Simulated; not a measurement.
# NaScO2, a composed functional: a self-consistent calculation at fixed positions

Program: an electronic-structure code (development build), plane waves with its own PAW datasets. The cell is strained, with displaced atoms. It was generated, and needn't be a real material.

## Input

Lengths are in Å, energies in eV and positions fractional. Keys for the starting density, mixing and convergence are left out.

```yaml
crystal:
  lattice:
    - [3.128182, -0.042752, 0.058875]
    - [-1.601115, 2.80925, -0.006748]
    - [0.125535, -1.8137, 5.250704]
  atoms:
    - { symbol: Na, position: [0.522327, 0.012038, 0.460771] }
    - { symbol: Sc, position: [0.007293, 0.005144, 0.990936] }
    - { symbol: O, position: [0.243282, 0.498014, 0.789098] }
    - { symbol: O, position: [0.765495, 0.476065, 0.21966] }
kpoints:
  mp_grid: { grid: [7, 7, 4], shift: [0.0, 0.0, 0.0] }
magnetization:
  spin_polarized: false
scf:
  occupations: { method: tetrahedron }
  lower_state_search: "off"
hamiltonian:
  pseudopotentials: { kind: paw }
  xc: { exchange: { b88: 0.4, rpw86: 0.6 }, correlation: vwn5 }
basis:
  ecutwfc: 420
```

## Result

- Free energy: -4841.6360 eV per cell, -1210.4090 eV per atom (its zero depends on the PAW datasets)
- Valence electrons: 32
- k-points at the start of the run: 99
- Spin: not polarised

Electrons near each atom are the smooth valence density's integral over a sphere (radii in Å: Na 1.40, Sc 1.40, O 0.95). The spheres may overlap, only waves up to 11 Å⁻¹ are summed, and the values aren't ionic charges.

| Atom | Electrons |
|---|---|
| Na 1 | 8.63 |
| Sc 2 | 10.00 |
| O 3 | 5.76 |
| O 4 | 5.77 |

Long-wave Fourier components of the smooth valence density, as the integral over the cell of the density times exp(-iG·r), in electrons:

| h k l | d, Å | Re | Im |
|---|---|---|---|
| 0 0 1 | 5.262 | 3.49 | -1.52 |
| 0 1 -1 | 2.736 | -1.57 | 1.36 |
| 1 -1 0 | 2.706 | -1.80 | 0.45 |
| 1 0 0 | 2.675 | 0.01 | 0.63 |
| 0 1 0 | 2.642 | 3.57 | -1.35 |
| 0 0 2 | 2.631 | 3.61 | 4.05 |
| 1 -1 1 | 2.625 | 3.54 | 2.53 |
| 1 0 -1 | 2.519 | 3.38 | -2.89 |
| 1 0 1 | 2.270 | 17.8 | 0.27 |
| 0 1 -2 | 2.258 | 16.3 | -2.88 |
| 1 -1 -1 | 2.235 | 16.9 | -2.65 |
| 0 1 1 | 2.108 | -2.94 | -0.93 |
| 1 -1 2 | 2.104 | -2.58 | -1.53 |
| 1 0 -2 | 2.009 | -3.25 | 2.42 |

This state isn't known to be the ground state.
